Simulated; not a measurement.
# Ir3B4Ce2, r2SCAN: a self-consistent calculation at fixed positions

Program: an electronic-structure code (development build), plane waves with its own PAW datasets. The cell is a crystal's, with a point defect. It was generated, and needn't be a real material.

## Input

Lengths are in Å, energies in eV and positions fractional. Keys for the starting density, mixing and convergence are left out.

```yaml
crystal:
  lattice:
    - [-0.039351, 4.787727, 3.097883]
    - [0.124797, -4.731776, 3.010698]
    - [5.385553, -0.121128, -2.978732]
  atoms:
    - { symbol: Ir, position: [0.037273, 0.744391, 0.535377] }
    - { symbol: Ir, position: [0.211415, 0.502206, 0.025782] }
    - { symbol: Ir, position: [0.981804, 0.195568, 0.451519] }
    - { symbol: B, position: [0.71643, 0.816913, 0.265504] }
    - { symbol: B, position: [0.013627, 0.484525, 0.259134] }
    - { symbol: B, position: [0.341642, 0.217096, 0.768559] }
    - { symbol: B, position: [0.937456, 0.529133, 0.772369] }
    - { symbol: Ce, position: [0.336847, 0.150578, 0.212622] }
    - { symbol: Ce, position: [0.583882, 0.83856, 0.750644] }
kpoints:
  mp_grid: { grid: [4, 4, 4], shift: [0.5, 0.0, 0.5] }
magnetization:
  spin_polarized: false
scf:
  occupations: { method: fermi_dirac, width: 0.0343 }
  lower_state_search: standard
hamiltonian:
  pseudopotentials: { kind: paw }
  xc: r2scan
basis:
  ecutwfc: 500
```

## Result

- Free energy: -49653.1512 eV per cell, -5517.0168 eV per atom (its zero depends on the PAW datasets)
- Energy extrapolated to zero smearing: -49653.1280 eV per cell
- Valence electrons: 87
- k-points at the start of the run: 32
- Spin: not polarised

Electrons near each atom are the smooth valence density's integral over a sphere (radii in Å: Ir 1.40, B 1.15, Ce 1.40). The spheres may overlap, only waves up to 11 Å⁻¹ are summed, and the values aren't ionic charges.

| Atom | Electrons |
|---|---|
| Ir 1 | 16.40 |
| Ir 2 | 16.32 |
| Ir 3 | 16.36 |
| B 4 | 3.06 |
| B 5 | 3.19 |
| B 6 | 2.51 |
| B 7 | 2.86 |
| Ce 8 | 9.31 |
| Ce 9 | 9.24 |

Long-wave Fourier components of the smooth valence density, as its integral over the cell times exp(-iG·r), in electrons:

| h k l | d, Å | Re | Im |
|---|---|---|---|
| 0 0 1 | 5.424 | -11.1 | -3.28 |
| 1 -1 0 | 4.757 | -1.90 | 12.8 |
| 0 1 0 | 4.689 | -3.86 | 1.24 |
| 1 0 0 | 4.687 | 21.6 | -16.6 |
| 1 0 -1 | 4.668 | -14.9 | -7.76 |
| 0 1 -1 | 4.538 | -0.57 | -2.67 |
| 1 -1 -1 | 3.640 | -2.04 | 13.1 |
| 1 -1 1 | 3.516 | -1.72 | 6.14 |
| 1 1 -1 | 3.053 | -8.35 | 8.50 |
| 0 1 1 | 3.010 | -22.7 | -1.73 |
| 1 0 1 | 2.973 | -21.7 | -12.9 |
| 1 0 -2 | 2.959 | 29.7 | -11.7 |
| 0 1 -2 | 2.892 | -17.4 | -2.93 |
| 2 -1 -1 | 2.756 | -1.11 | 3.83 |

This state isn't known to be the ground state.
